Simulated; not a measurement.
# Ti2ClIO2, r2SCANh: a self-consistent calculation at fixed positions

Program: an electronic-structure code (development build), plane waves with its own PAW datasets. The cell is a crystal's, with a point defect. It was generated, and needn't be a real material.

## Input

Lengths are in Å, energies in eV and positions fractional. Keys for the starting density, mixing and convergence are left out.

```yaml
crystal:
  lattice:
    - [4.124203, -0.006119, 0.095607]
    - [-0.005457, 3.643872, -0.004975]
    - [0.202565, -0.011819, 8.605774]
  atoms:
    - { symbol: Ti, position: [0.989488, 0.481907, 0.154498], spin: 1.0 }
    - { symbol: Ti, position: [0.477848, 0.003681, 0.860697], spin: 1.0 }
    - { symbol: Cl, position: [0.972138, 0.014157, 0.335527] }
    - { symbol: I, position: [0.551023, 0.515625, 0.691274] }
    - { symbol: O, position: [0.984188, 0.023362, 0.934558] }
    - { symbol: O, position: [0.490953, 0.500931, 0.057948] }
kpoints:
  mp_grid: { grid: [3, 3, 1], shift: [0, 0, 0] }
magnetization:
  spin_polarized: true
scf:
  occupations: { method: methfessel_paxton, width: 0.0454 }
hamiltonian:
  pseudopotentials: { kind: paw }
  xc: r2scanh
basis:
  ecutwfc: 500
```

## Result

The hybrid ran on the mesh above. Its free energy and density were then corrected to a 5×5×2 mesh, by adding the change that an r2SCAN run showed between the two meshes.

- Free energy: -14760.8519 eV per cell, -2460.1420 eV per atom (its zero depends on the PAW datasets)
- Valence electrons: 60
- k-points at the start of the run: 5
- Spin: collinear
- Total spin moment of the cell: about 2.0 μB

Electrons near each atom are the smooth valence density's integral over a sphere (radii in Å: Ti 1.40, Cl 1.28, I 1.40, O 0.95). The spheres may overlap, only waves up to 11 Å⁻¹ are summed, and the values aren't ionic charges. The spin moments are the program's own, from other spheres that don't overlap.

| Atom | Electrons | Spin moment, μB |
|---|---|---|
| Ti 1 | 10.53 | 0.81 |
| Ti 2 | 11.17 | 0.71 |
| Cl 3 | 6.30 | 0.00 |
| I 4 | 15.46 | 0.00 |
| O 5 | 5.60 | -0.05 |
| O 6 | 5.59 | -0.06 |

Long-wave Fourier components of the smooth valence density, as its integral over the cell times exp(-iG·r), in electrons:

| h k l | d, Å | Re | Im |
|---|---|---|---|
| 0 0 1 | 8.599 | 15.2 | 8.87 |
| 0 0 2 | 4.299 | -9.16 | -3.34 |
| 1 0 0 | 4.121 | -7.27 | 4.39 |
| 1 0 1 | 3.786 | -0.72 | -25.9 |
| 1 0 -1 | 3.650 | 2.88 | 21.4 |
| 0 1 0 | 3.644 | -7.18 | -1.08 |
| 0 1 -1 | 3.358 | 4.08 | -3.57 |
| 0 1 1 | 3.352 | 0.79 | 0.69 |
| 1 0 2 | 3.047 | 6.51 | -0.41 |
| 1 0 -2 | 2.908 | 1.37 | -4.48 |
| 0 0 3 | 2.866 | 2.57 | -2.44 |
| 0 1 -2 | 2.783 | 5.50 | -28.5 |
| 0 1 2 | 2.776 | 7.07 | 27.1 |
| 1 -1 0 | 2.734 | 7.02 | -0.69 |

This state isn't known to be the ground state. A hybrid can settle in a wrong state on a partly filled d or f shell, so these values are doubtful.
